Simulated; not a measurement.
# Au6Sn6K2, PBE: a self-consistent calculation at fixed positions

Program: an electronic-structure code (development build), plane waves with its own PAW datasets. The cell is strained, with displaced atoms. It was generated, and needn't be a real material.

## Input

Lengths are in Å, energies in eV and positions fractional. Keys for the starting density, mixing and convergence are left out.

```yaml
crystal:
  lattice:
    - [4.66806, 0.020835, 0.000451]
    - [0.034232, 7.632279, -0.036454]
    - [0.000897, -0.044126, 9.239544]
  atoms:
    - { symbol: Au, position: [0.243691, 0.250112, 0.065294] }
    - { symbol: Au, position: [0.748965, 0.748561, 0.923239] }
    - { symbol: Au, position: [0.243363, 0.538698, 0.575943] }
    - { symbol: Au, position: [0.245734, 0.962323, 0.585443] }
    - { symbol: Au, position: [0.748271, 0.461388, 0.429548] }
    - { symbol: Au, position: [0.749202, 0.036737, 0.422383] }
    - { symbol: Sn, position: [0.248281, 0.237326, 0.386061] }
    - { symbol: Sn, position: [0.744729, 0.746195, 0.619771] }
    - { symbol: Sn, position: [0.252797, 0.542858, 0.874478] }
    - { symbol: Sn, position: [0.253004, 0.953202, 0.878727] }
    - { symbol: Sn, position: [0.759653, 0.443707, 0.128859] }
    - { symbol: Sn, position: [0.769791, 0.052314, 0.123876] }
    - { symbol: K, position: [0.268315, 0.744393, 0.258639] }
    - { symbol: K, position: [0.754236, 0.248492, 0.73304] }
kpoints:
  mp_grid: { grid: [4, 3, 2], shift: [0.5, 0.5, 0.0] }
magnetization:
  spin_polarized: false
scf:
  occupations: { method: fermi_dirac }
  lower_state_search: "off"
hamiltonian:
  pseudopotentials: { kind: paw }
  xc: pbe
basis:
  ecutwfc: 420
```

## Result

- Free energy: -118120.3886 eV per cell, -8437.1706 eV per atom (its zero depends on the PAW datasets)
- Energy extrapolated to zero smearing: -118120.3069 eV per cell
- Valence electrons: 216
- k-points at the start of the run: 12
- Spin: not polarised

Electrons near each atom are the smooth valence density's integral over a sphere (radii in Å: Au 1.40, Sn 1.40, K 1.40). The spheres may overlap, only waves up to 11 Å⁻¹ are summed, and the values aren't ionic charges.

| Atom | Electrons |
|---|---|
| Au 1 | 17.95 |
| Au 2 | 17.91 |
| Au 3 | 17.94 |
| Au 4 | 17.93 |
| Au 5 | 17.93 |
| Au 6 | 17.92 |
| Sn 7 | 12.24 |
| Sn 8 | 12.26 |
| Sn 9 | 12.25 |
| Sn 10 | 12.27 |
| Sn 11 | 12.26 |
| Sn 12 | 12.27 |
| K 13 | 7.87 |
| K 14 | 7.88 |

Long-wave Fourier components of the smooth valence density, as its integral over the cell times exp(-iG·r), in electrons:

| h k l | d, Å | Re | Im |
|---|---|---|---|
| 0 0 1 | 9.239 | -15.0 | 2.48 |
| 0 1 0 | 7.632 | 0.41 | -1.29 |
| 0 1 -1 | 5.912 | 33.5 | -0.19 |
| 0 1 1 | 5.857 | -32.3 | -1.09 |
| 1 0 0 | 4.668 | 2.08 | -0.02 |
| 0 0 2 | 4.620 | 42.6 | -0.81 |
| 1 0 1 | 4.167 | 18.3 | -2.14 |
| 1 0 -1 | 4.166 | -16.3 | -0.76 |
| 1 1 0 | 3.998 | -9.96 | -3.16 |
| 0 1 -2 | 3.969 | 4.41 | -3.18 |
| 1 -1 0 | 3.966 | 10.9 | 1.63 |
| 0 1 2 | 3.935 | -6.60 | -1.99 |
| 0 2 0 | 3.816 | 21.9 | -1.86 |
| 1 1 -1 | 3.676 | -14.0 | 1.85 |

This state isn't known to be the ground state.
